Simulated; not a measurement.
# ScFAg2, a composed functional: a self-consistent calculation at fixed positions

Program: an electronic-structure code (development build), plane waves with its own PAW datasets. The cell is a known structure type with other elements put in, at an estimated volume, with no exact symmetry. It was generated, and needn't be a real material.

## Input

Lengths are in Å, energies in eV and positions fractional. Keys for the starting density, mixing and convergence are left out.

```yaml
crystal:
  lattice:
    - [0.0236482, 3.1290148, 3.16353055]
    - [3.04583414, 0.03518658, 3.15199118]
    - [3.04284668, 3.11448897, 0.03817404]
  atoms:
    - { symbol: Sc, position: [0.502472, 0.451345, 0.529846] }
    - { symbol: F, position: [0.941991, 0.916219, 0.081181] }
    - { symbol: Ag, position: [0.315673, 0.19473, 0.231366] }
    - { symbol: Ag, position: [0.823743, 0.716882, 0.733279] }
kpoints:
  mp_grid: { grid: [5, 5, 5], shift: [0.0, 0.5, 0.0] }
magnetization:
  spin_polarized: false
scf:
  occupations: { method: fermi_dirac }
  lower_state_search: "off"
hamiltonian:
  pseudopotentials: { kind: paw }
  xc:
    exchange: { pbe: { weight: 1.0, kappa: 1.178, mu: 0.121 } }
    correlation: pbe
basis:
  ecutwfc: 420
```

## Result

- Free energy: -17930.6053 eV per cell, -4482.6513 eV per atom (its zero depends on the PAW datasets)
- Energy extrapolated to zero smearing: -17930.5914 eV per cell
- Valence electrons: 56
- k-points at the start of the run: 63
- Spin: not polarised

Electrons near each atom are the smooth valence density's integral over a sphere (radii in Å: Sc 1.40, F 0.96, Ag 1.40). The spheres may overlap, only waves up to 11 Å⁻¹ are summed, and the values aren't ionic charges.

| Atom | Electrons |
|---|---|
| Sc 1 | 9.85 |
| F 2 | 6.63 |
| Ag 3 | 18.27 |
| Ag 4 | 18.26 |

Long-wave Fourier components of the smooth valence density, as its integral over the cell times exp(-iG·r), in electrons:

| h k l | d, Å | Re | Im |
|---|---|---|---|
| 1 1 1 | 3.606 | -4.60 | 1.56 |
| 1 0 0 | 3.569 | -1.02 | 1.86 |
| 0 1 0 | 3.552 | 0.10 | 1.30 |
| 0 0 1 | 3.548 | -1.74 | -1.48 |
| 1 1 0 | 3.138 | -15.8 | 10.2 |
| 1 0 1 | 3.104 | -12.6 | 6.16 |
| 0 1 1 | 3.032 | -11.6 | -8.73 |
| 2 1 1 | 2.224 | 24.6 | -5.46 |
| 1 2 1 | 2.190 | 24.9 | 9.41 |
| 0 1 -1 | 2.189 | 24.6 | 8.98 |
| 1 1 2 | 2.176 | 27.3 | 0.20 |
| 1 0 -1 | 2.171 | 23.0 | -5.58 |
| 1 -1 0 | 2.162 | 22.4 | -14.2 |
| 2 2 1 | 1.899 | 0.60 | 1.42 |

This state isn't known to be the ground state.
